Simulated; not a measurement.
# Al2Se4Hg, revPBE: a self-consistent calculation at fixed positions

Program: an electronic-structure code (development build), plane waves with its own PAW datasets. The cell is a known structure type with other elements put in, then strained and with its atoms displaced. It was generated, and needn't be a real material.

## Input

Lengths are in Å, energies in eV and positions fractional. Keys for the starting density, mixing and convergence are left out.

```yaml
crystal:
  lattice:
    - [0.006408, 5.752525, -0.006166]
    - [5.787369, 0.006408, -0.002529]
    - [2.899439, 2.885685, -5.820056]
  atoms:
    - { symbol: Al, position: [0.724623, 0.284102, 0.450274] }
    - { symbol: Se, position: [0.409393, 0.410413, 0.736794] }
    - { symbol: Se, position: [0.597397, 0.026712, 0.252988] }
    - { symbol: Se, position: [0.862673, 0.891587, 0.759249] }
    - { symbol: Se, position: [0.135694, 0.659715, 0.233203] }
    - { symbol: Hg, position: [0.938354, 0.947439, 0.020599] }
    - { symbol: Al, position: [0.508991, 0.528302, 0.968014] }
kpoints:
  mp_grid: { grid: [4, 4, 3], shift: [0.5, 0.5, 0.5] }
magnetization:
  spin_polarized: false
scf:
  occupations: { method: fermi_dirac, width: 0.1138 }
  lower_state_search: "off"
hamiltonian:
  pseudopotentials: { kind: paw }
  xc: revpbe
basis:
  ecutwfc: 420
```

## Result

- Free energy: -36796.8679 eV per cell, -5256.6954 eV per atom (its zero depends on the PAW datasets)
- Energy extrapolated to zero smearing: -36796.8661 eV per cell
- Valence electrons: 90
- k-points at the start of the run: 24
- Spin: not polarised

Electrons near each atom are the smooth valence density's integral over a sphere (radii in Å: Al 1.40, Se 1.40, Hg 1.40). The spheres may overlap, only waves up to 11 Å⁻¹ are summed, and the values aren't ionic charges.

| Atom | Electrons |
|---|---|
| Al 1 | 1.75 |
| Se 2 | 15.10 |
| Se 3 | 15.25 |
| Se 4 | 15.37 |
| Se 5 | 15.10 |
| Hg 6 | 19.20 |
| Al 7 | 2.05 |

Long-wave Fourier components of the smooth valence density, as its integral over the cell times exp(-iG·r), in electrons:

| h k l | d, Å | Re | Im |
|---|---|---|---|
| 0 0 1 | 5.816 | 18.1 | -2.25 |
| 0 1 1 | 5.183 | 23.1 | -0.08 |
| 0 1 0 | 5.180 | 19.2 | 14.9 |
| 1 0 1 | 5.161 | 12.4 | 2.22 |
| 1 0 0 | 5.152 | 8.76 | 8.49 |
| 1 1 1 | 4.084 | 9.62 | 20.3 |
| 1 -1 0 | 4.075 | 16.3 | 6.56 |
| 1 1 2 | 3.346 | 15.6 | -36.6 |
| 1 1 0 | 3.339 | 11.7 | 50.3 |
| 1 -1 1 | 3.339 | 14.4 | 44.4 |
| 1 -1 -1 | 3.336 | 12.1 | -42.6 |
| 0 1 2 | 3.222 | 8.58 | -3.79 |
| 0 1 -1 | 3.220 | 5.58 | 14.3 |
| 1 0 2 | 3.218 | 12.1 | 1.60 |

This state isn't known to be the ground state.
